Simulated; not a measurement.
# NiHg, a composed functional: a self-consistent calculation at fixed positions

Program: an electronic-structure code (development build), plane waves with its own PAW datasets. The cell is strained, with displaced atoms. It was generated, and needn't be a real material.

## Input

Lengths are in Å, energies in eV and positions fractional. Keys for the starting density, mixing and convergence are left out.

```yaml
crystal:
  lattice:
    - [2.882863, -0.061629, 0.075446]
    - [-0.061629, 2.928783, -0.101779]
    - [0.079363, -0.107064, 3.069481]
  atoms:
    - { symbol: Ni, position: [0.45194, 0.501826, 0.451659] }
    - { symbol: Hg, position: [0.949039, 0.154336, 0.995333] }
kpoints:
  mp_grid: { grid: [4, 4, 4], shift: [0, 0, 0] }
magnetization:
  spin_polarized: false
scf:
  occupations: { method: gaussian, width: 0.09 }
hamiltonian:
  pseudopotentials: { kind: paw }
  xc:
    exchange: pbe
    correlation: pbe
    exx: { coeff: 0.149, omega: 0.314 }
basis:
  ecutwfc: 420
```

## Result

The hybrid ran on the mesh above. Its free energy and density were then corrected to a 6×6×6 mesh, by adding the change that a PBE run showed between the two meshes.

- Free energy: -19651.6623 eV per cell, -9825.8311 eV per atom (its zero depends on the PAW datasets)
- Valence electrons: 38
- k-points at the start of the run: 36
- Spin: not polarised

Electrons near each atom are the smooth valence density's integral over a sphere (radii in Å: Ni 1.38, Hg 1.40). The spheres may overlap, only waves up to 11 Å⁻¹ are summed, and the values aren't ionic charges.

| Atom | Electrons |
|---|---|
| Ni 1 | 18.44 |
| Hg 2 | 19.22 |

Long-wave Fourier components of the smooth valence density, as its integral over the cell times exp(-iG·r), in electrons:

| h k l | d, Å | Re | Im |
|---|---|---|---|
| 0 0 1 | 3.061 | -0.53 | -3.79 |
| 0 1 0 | 2.922 | -6.64 | -9.96 |
| 1 0 0 | 2.878 | -1.39 | -0.21 |
| 0 1 -1 | 2.189 | 15.5 | -10.9 |
| 1 0 1 | 2.151 | 17.3 | 9.32 |
| 1 -1 0 | 2.092 | 12.7 | 11.3 |
| 1 0 -1 | 2.047 | 18.4 | 2.27 |
| 0 1 1 | 2.045 | 15.0 | -3.35 |
| 1 1 0 | 2.011 | 16.3 | -1.67 |
| 1 -1 1 | 1.800 | -6.25 | 0.68 |
| 1 1 -1 | 1.690 | -4.60 | -3.45 |
| 1 1 1 | 1.671 | -2.87 | -8.23 |
| 1 -1 -1 | 1.663 | -7.20 | 5.15 |
| 0 0 2 | 1.530 | 11.2 | 4.88 |

This state isn't known to be the ground state.
